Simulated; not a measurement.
# Mg2Pd4, r2SCAN: a self-consistent calculation at fixed positions

Program: an electronic-structure code (development build), plane waves with its own PAW datasets. The cell is a known structure type with other elements put in, at an estimated volume. It was generated, and needn't be a real material.

## Input

Lengths are in Å, energies in eV and positions fractional. Keys for the starting density, mixing and convergence are left out.

```yaml
crystal:
  lattice:
    - [5.33624441, 0.0, 0.0]
    - [0.0, 5.33624441, 0.0]
    - [0.0, 0.0, 3.5332824]
  atoms:
    - { symbol: Mg, position: [0.0, 0.0, 0.0] }
    - { symbol: Mg, position: [0.5, 0.5, 0.5] }
    - { symbol: Pd, position: [0.3051, 0.3051, 0.0] }
    - { symbol: Pd, position: [0.1949, 0.8051, 0.5] }
    - { symbol: Pd, position: [0.6949, 0.6949, 0.0] }
    - { symbol: Pd, position: [0.8051, 0.1949, 0.5] }
kpoints:
  mp_grid: { grid: [4, 4, 5], shift: [0.5, 0.5, 0.0] }
magnetization:
  spin_polarized: false
scf:
  occupations: { method: fermi_dirac }
  lower_state_search: "off"
hamiltonian:
  pseudopotentials: { kind: paw }
  xc: r2scan
basis:
  ecutwfc: 500
```

## Result

- Free energy: -31792.7313 eV per cell, -5298.7885 eV per atom (its zero depends on the PAW datasets)
- Energy extrapolated to zero smearing: -31792.6957 eV per cell
- Valence electrons: 92
- k-points at the start of the run: 9
- Spin: not polarised

Electrons near each atom are the smooth valence density's integral over a sphere (radii in Å: Mg 1.40, Pd 1.40). The spheres may overlap, only waves up to 11 Å⁻¹ are summed, and the values aren't ionic charges.

| Atom | Electrons |
|---|---|
| Mg 1 | 10.27 |
| Mg 2 | 10.27 |
| Pd 3 | 17.36 |
| Pd 4 | 17.36 |
| Pd 5 | 17.36 |
| Pd 6 | 17.36 |

Long-wave Fourier components of the smooth valence density, as its integral over the cell times exp(-iG·r), in electrons:

| h k l | d, Å | Re | Im |
|---|---|---|---|
| 1 1 0 | 3.773 | 21.9 | 0.00 |
| 1 -1 0 | 3.773 | 21.9 | 0.00 |
| 0 1 1 | 2.946 | -1.61 | 0.00 |
| 0 1 -1 | 2.946 | -1.61 | 0.00 |
| 1 0 1 | 2.946 | -1.61 | 0.00 |
| 1 0 -1 | 2.946 | -1.61 | 0.00 |
| 0 2 0 | 2.668 | -19.0 | 0.00 |
| 2 0 0 | 2.668 | -19.0 | 0.00 |
| 1 1 1 | 2.579 | -36.1 | 0.00 |
| 1 1 -1 | 2.579 | -36.1 | 0.00 |
| 1 -1 1 | 2.579 | 36.1 | 0.00 |
| 1 -1 -1 | 2.579 | 36.1 | 0.00 |
| 1 2 0 | 2.386 | 22.6 | 0.00 |
| 1 -2 0 | 2.386 | -22.6 | 0.00 |

This state isn't known to be the ground state.
